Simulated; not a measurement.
# Cl6K2Te, r2SCAN: a self-consistent calculation at fixed positions

Program: an electronic-structure code (development build), plane waves with its own PAW datasets. The cell is a crystal's, with a point defect. It was generated, and needn't be a real material.

## Input

Lengths are in Å, energies in eV and positions fractional. Keys for the starting density, mixing and convergence are left out.

```yaml
crystal:
  lattice:
    - [-0.015836, 7.139363, 0.017713]
    - [7.260886, -0.015836, -0.050587]
    - [3.658295, 3.549239, -5.110138]
  atoms:
    - { symbol: Cl, position: [0.980059, 0.999544, 0.003438] }
    - { symbol: K, position: [0.29546, 0.757817, 0.449065] }
    - { symbol: K, position: [0.738217, 0.261801, 0.495693] }
    - { symbol: Cl, position: [0.259784, 0.25216, 0.518333] }
    - { symbol: Te, position: [0.745959, 0.747417, 0.504791] }
    - { symbol: Cl, position: [0.256885, 0.247391, 0.003425] }
    - { symbol: Cl, position: [0.269118, 0.75069, 0.997998] }
    - { symbol: Cl, position: [0.77285, 0.768947, 0.976794] }
    - { symbol: Cl, position: [0.781892, 0.25612, 0.980965] }
kpoints:
  mp_grid: { grid: [3, 3, 4], shift: [0.5, 0.0, 0.0] }
magnetization:
  spin_polarized: false
scf:
  occupations: { method: fermi_dirac }
  lower_state_search: "off"
hamiltonian:
  pseudopotentials: { kind: paw }
  xc: r2scan
basis:
  ecutwfc: 500
```

## Result

- Free energy: -16586.2773 eV per cell, -1842.9197 eV per atom (its zero depends on the PAW datasets)
- Energy extrapolated to zero smearing: -16586.1819 eV per cell
- Valence electrons: 76
- k-points at the start of the run: 19
- Spin: not polarised

Electrons near each atom are the smooth valence density's integral over a sphere (radii in Å: Cl 1.28, K 1.40, Te 1.40). The spheres may overlap, only waves up to 11 Å⁻¹ are summed, and the values aren't ionic charges.

| Atom | Electrons |
|---|---|
| Cl 1 | 6.05 |
| K 2 | 7.79 |
| K 3 | 7.78 |
| Cl 4 | 6.15 |
| Te 5 | 13.90 |
| Cl 6 | 6.07 |
| Cl 7 | 6.07 |
| Cl 8 | 6.09 |
| Cl 9 | 6.09 |

Long-wave Fourier components of the smooth valence density, as its integral over the cell times exp(-iG·r), in electrons:

| h k l | d, Å | Re | Im |
|---|---|---|---|
| 0 1 1 | 5.952 | 8.80 | -7.41 |
| 0 1 0 | 5.874 | 5.73 | 7.53 |
| 1 0 0 | 5.860 | 3.27 | 8.20 |
| 1 0 1 | 5.833 | 6.49 | -7.13 |
| 1 -1 0 | 5.102 | 10.1 | 2.16 |
| 0 0 1 | 5.093 | -4.77 | -0.11 |
| 1 1 1 | 5.079 | 9.56 | -0.80 |
| 0 2 1 | 3.630 | 13.1 | 0.08 |
| 1 -1 -1 | 3.629 | -0.45 | -1.57 |
| 1 1 2 | 3.608 | 0.32 | 3.61 |
| 1 1 0 | 3.585 | 0.02 | -1.73 |
| 1 -1 1 | 3.581 | 0.32 | 3.54 |
| 2 0 1 | 3.570 | 13.1 | 2.93 |
| 1 -2 -1 | 3.102 | -0.44 | 7.03 |

This state isn't known to be the ground state.
